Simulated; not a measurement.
# ZrPd, r2SCAN: a self-consistent calculation at fixed positions

Program: an electronic-structure code (development build), plane waves with its own PAW datasets. The cell is a crystal's, with a point defect. It was generated, and needn't be a real material.

## Input

Lengths are in Å, energies in eV and positions fractional. Keys for the starting density, mixing and convergence are left out.

```yaml
crystal:
  lattice:
    - [-0.037879, 3.074117, 3.093311]
    - [3.063205, -0.031536, 3.086968]
    - [3.091934, 3.096503, -0.060265]
  atoms:
    - { symbol: Zr, position: [0.976818, 0.001584, 0.070118] }
    - { symbol: Pd, position: [0.449966, 0.530547, 0.497491] }
kpoints:
  mp_grid: { grid: [5, 5, 5], shift: [0.5, 0.0, 0.0] }
magnetization:
  spin_polarized: false
scf:
  occupations: { method: gaussian, width: 0.0333 }
  lower_state_search: "off"
hamiltonian:
  pseudopotentials: { kind: paw }
  xc: r2scan
basis:
  ecutwfc: 500
```

## Result

- Free energy: -11179.7489 eV per cell, -5589.8745 eV per atom (its zero depends on the PAW datasets)
- Energy extrapolated to zero smearing: -11179.7477 eV per cell
- Valence electrons: 30
- k-points at the start of the run: 63
- Spin: not polarised

Electrons near each atom are the smooth valence density's integral over a sphere (radii in Å: Zr 1.40, Pd 1.40). The spheres may overlap, only waves up to 11 Å⁻¹ are summed, and the values aren't ionic charges.

| Atom | Electrons |
|---|---|
| Zr 1 | 9.55 |
| Pd 2 | 17.14 |

Long-wave Fourier components of the smooth valence density, as the integral over the cell of the density times exp(-iG·r), in electrons:

| h k l | d, Å | Re | Im |
|---|---|---|---|
| 0 0 1 | 3.629 | -7.00 | -3.26 |
| 1 0 0 | 3.595 | -5.73 | -3.11 |
| 0 1 0 | 3.585 | -6.06 | 2.49 |
| 1 1 1 | 3.537 | -6.48 | -3.92 |
| 1 1 0 | 3.119 | 17.8 | 2.27 |
| 1 0 1 | 3.101 | 16.9 | 2.17 |
| 0 1 1 | 3.096 | 17.0 | -4.65 |
| 1 0 -1 | 2.221 | 11.4 | 4.64 |
| 0 1 -1 | 2.219 | 11.9 | -0.16 |
| 1 -1 0 | 2.194 | 11.1 | 4.67 |
| 1 1 2 | 2.187 | 11.0 | -1.27 |
| 2 1 1 | 2.180 | 11.2 | 3.06 |
| 1 2 1 | 2.174 | 11.8 | -1.60 |
| 1 1 -1 | 1.899 | -4.31 | 0.94 |

This state isn't known to be the ground state.
